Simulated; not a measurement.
# Si8Li4Ca4, RPBE: a self-consistent calculation at fixed positions

Program: an electronic-structure code (development build), plane waves with its own PAW datasets. The cell is a slab in vacuum. It was generated, and needn't be a real material.

## Input

Lengths are in Å, energies in eV and positions fractional. Keys for the starting density, mixing and convergence are left out.

```yaml
crystal:
  lattice:
    - [3.820697, 0.0, 0.0]
    - [0.18574, -8.116347, 0.0]
    - [0.0, 0.0, 23.687652]
  atoms:
    - { symbol: Si, position: [0.24886, 0.242084, 0.327333] }
    - { symbol: Si, position: [0.790433, 0.269748, 0.079563] }
    - { symbol: Si, position: [0.270235, 0.748077, 0.152748] }
    - { symbol: Si, position: [0.759754, 0.754549, 0.387539] }
    - { symbol: Li, position: [0.224233, 0.016398, 0.402735] }
    - { symbol: Li, position: [0.755726, 0.49586, 0.17289] }
    - { symbol: Li, position: [0.233711, 0.468889, 0.064341] }
    - { symbol: Li, position: [0.733258, 0.000989, 0.30066] }
    - { symbol: Si, position: [0.202798, 0.678936, 0.427063] }
    - { symbol: Si, position: [0.77857, 0.849611, 0.192442] }
    - { symbol: Si, position: [0.230196, 0.170029, 0.030154] }
    - { symbol: Si, position: [0.762492, 0.339205, 0.273501] }
    - { symbol: Ca, position: [0.21112, 0.123585, 0.193965] }
    - { symbol: Ca, position: [0.730811, 0.387064, 0.427017] }
    - { symbol: Ca, position: [0.252416, 0.639088, 0.28854] }
    - { symbol: Ca, position: [0.710027, 0.854267, 0.050489] }
kpoints:
  mp_grid: { grid: [5, 3, 1], shift: [0.5, 0.5, 0.0] }
magnetization:
  spin_polarized: false
scf:
  occupations: { method: fermi_dirac, width: 0.0454 }
  lower_state_search: "off"
hamiltonian:
  pseudopotentials: { kind: paw }
  xc: rpbe
basis:
  ecutwfc: 420
```

## Result

- Free energy: -13219.3187 eV per cell, -826.2074 eV per atom (its zero depends on the PAW datasets)
- Energy extrapolated to zero smearing: -13219.2987 eV per cell
- Valence electrons: 84
- k-points at the start of the run: 8
- Spin: not polarised

Electrons near each atom are the smooth valence density's integral over a sphere (radii in Å: Si 1.40, Li 1.40, Ca 1.40). The spheres may overlap, only waves up to 11 Å⁻¹ are summed, and the values aren't ionic charges.

| Atom | Electrons |
|---|---|
| Si 1 | 3.27 |
| Si 2 | 3.34 |
| Si 3 | 3.42 |
| Si 4 | 3.57 |
| Li 5 | 2.59 |
| Li 6 | 2.61 |
| Li 7 | 2.73 |
| Li 8 | 2.66 |
| Si 9 | 3.55 |
| Si 10 | 3.48 |
| Si 11 | 3.25 |
| Si 12 | 3.30 |
| Ca 13 | 8.44 |
| Ca 14 | 8.37 |
| Ca 15 | 8.39 |
| Ca 16 | 8.33 |

Long-wave Fourier components of the smooth valence density, as its integral over the cell times exp(-iG·r), in electrons:

| h k l | d, Å | Re | Im |
|---|---|---|---|
| 0 0 1 | 23.688 | 4.35 | -55.8 |
| 0 0 2 | 11.844 | -4.73 | 0.47 |
| 0 1 0 | 8.116 | -0.49 | 0.92 |
| 0 0 3 | 7.896 | 5.55 | -15.4 |
| 0 1 1 | 7.678 | 12.2 | 1.74 |
| 0 1 -1 | 7.678 | 10.5 | 0.72 |
| 0 1 2 | 6.695 | -0.11 | -9.81 |
| 0 1 -2 | 6.695 | -0.92 | 9.33 |
| 0 0 4 | 5.922 | 0.61 | -0.17 |
| 0 1 3 | 5.660 | -0.08 | 5.49 |
| 0 1 -3 | 5.660 | -1.20 | 0.96 |
| 0 1 4 | 4.784 | 7.56 | -1.12 |
| 0 1 -4 | 4.784 | -5.29 | 0.54 |
| 0 0 5 | 4.737 | 8.28 | -16.0 |

This state isn't known to be the ground state.
